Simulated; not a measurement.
# MgCs, r2SCAN: a self-consistent calculation at fixed positions

Program: an electronic-structure code (development build), plane waves with its own PAW datasets. The cell is a known structure type with other elements put in, at an estimated volume. It was generated, and needn't be a real material.

## Input

Lengths are in Å, energies in eV and positions fractional. Keys for the starting density, mixing and convergence are left out.

```yaml
crystal:
  lattice:
    - [0.0, 3.143319, 3.143319]
    - [3.143319, 0.0, 3.143319]
    - [3.143319, 3.143319, 0.0]
  atoms:
    - { symbol: Mg, position: [0.0, 0.0, 0.0] }
    - { symbol: Cs, position: [0.5, 0.5, 0.5] }
kpoints:
  mp_grid: { grid: [5, 5, 5], shift: [0.0, 0.0, 0.0] }
magnetization:
  spin_polarized: false
scf:
  occupations: { method: fermi_dirac, width: 0.0343 }
  lower_state_search: "off"
hamiltonian:
  pseudopotentials: { kind: paw }
  xc: r2scan
basis:
  ecutwfc: 500
```

## Result

- Free energy: -7609.1510 eV per cell, -3804.5755 eV per atom (its zero depends on the PAW datasets)
- Energy extrapolated to zero smearing: -7609.1459 eV per cell
- Valence electrons: 19
- k-points at the start of the run: 10
- Spin: not polarised

Electrons near each atom are the smooth valence density's integral over a sphere (radii in Å: Mg 1.40, Cs 1.40). The spheres may overlap, only waves up to 11 Å⁻¹ are summed, and the values aren't ionic charges.

| Atom | Electrons |
|---|---|
| Mg 1 | 9.01 |
| Cs 2 | 6.80 |

Long-wave Fourier components of the smooth valence density, as its integral over the cell times exp(-iG·r), in electrons:

| h k l | d, Å | Re | Im |
|---|---|---|---|
| 0 0 1 | 3.630 | 3.62 | 0.00 |
| 0 1 0 | 3.630 | 3.62 | 0.00 |
| 1 0 0 | 3.630 | 3.62 | 0.00 |
| 1 1 1 | 3.630 | 3.62 | 0.00 |
| 0 1 1 | 3.143 | 10.5 | 0.00 |
| 1 0 1 | 3.143 | 10.5 | 0.00 |
| 1 1 0 | 3.143 | 10.5 | 0.00 |
| 1 1 2 | 2.223 | 7.27 | 0.00 |
| 1 -1 0 | 2.223 | 7.27 | 0.00 |
| 0 1 -1 | 2.223 | 7.27 | 0.00 |
| 1 0 -1 | 2.223 | 7.27 | 0.00 |
| 1 2 1 | 2.223 | 7.27 | 0.00 |
| 2 1 1 | 2.223 | 7.27 | 0.00 |
| 0 1 2 | 1.895 | 5.20 | 0.00 |

This state isn't known to be the ground state.
